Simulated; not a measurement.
# Ni2Ga, r2SCAN: a self-consistent calculation at fixed positions

Program: an electronic-structure code (development build), plane waves with its own PAW datasets. The cell is a crystal's, with a point defect. It was generated, and needn't be a real material.

## Input

Lengths are in Å, energies in eV and positions fractional. Keys for the starting density, mixing and convergence are left out.

```yaml
crystal:
  lattice:
    - [0.112321, 2.888424, 2.918974]
    - [3.052163, -0.027501, 3.058796]
    - [2.988518, 2.964601, 0.036144]
  atoms:
    - { symbol: Ni, position: [0.240334, 0.260291, 0.243986] }
    - { symbol: Ni, position: [0.751029, 0.751625, 0.754663] }
    - { symbol: Ga, position: [0.994916, 0.999372, 0.009675] }
kpoints:
  mp_grid: { grid: [6, 5, 5], shift: [0.5, 0.0, 0.0] }
magnetization:
  spin_polarized: false
scf:
  occupations: { method: gaussian, width: 0.0376 }
  lower_state_search: "off"
hamiltonian:
  pseudopotentials: { kind: paw }
  xc: r2scan
basis:
  ecutwfc: 500
```

## Result

- Free energy: -15479.8862 eV per cell, -5159.9621 eV per atom (its zero depends on the PAW datasets)
- Energy extrapolated to zero smearing: -15479.8851 eV per cell
- Valence electrons: 49
- k-points at the start of the run: 75
- Spin: not polarised

Electrons near each atom are the smooth valence density's integral over a sphere (radii in Å: Ni 1.38, Ga 1.40). The spheres may overlap, only waves up to 11 Å⁻¹ are summed, and the values aren't ionic charges.

| Atom | Electrons |
|---|---|
| Ni 1 | 17.35 |
| Ni 2 | 17.36 |
| Ga 3 | 12.21 |

Long-wave Fourier components of the smooth valence density, as its integral over the cell times exp(-iG·r), in electrons:

| h k l | d, Å | Re | Im |
|---|---|---|---|
| 0 1 0 | 3.503 | 8.99 | 0.07 |
| 1 1 1 | 3.460 | 8.56 | -0.24 |
| 0 0 1 | 3.406 | 10.6 | -0.58 |
| 1 0 0 | 3.290 | 10.4 | 0.33 |
| 1 1 0 | 2.966 | -18.0 | 0.61 |
| 0 1 1 | 2.960 | -18.0 | 0.38 |
| 1 0 1 | 2.939 | -17.9 | -1.11 |
| 1 2 1 | 2.160 | 29.6 | -1.13 |
| 0 1 -1 | 2.126 | 29.3 | -0.45 |
| 1 1 2 | 2.104 | 29.0 | -0.66 |
| 1 -1 0 | 2.067 | 28.6 | 1.59 |
| 2 1 1 | 2.051 | 28.5 | 0.50 |
| 1 0 -1 | 2.035 | 28.3 | 1.14 |
| 1 2 0 | 1.832 | 6.81 | 0.24 |

This state isn't known to be the ground state.
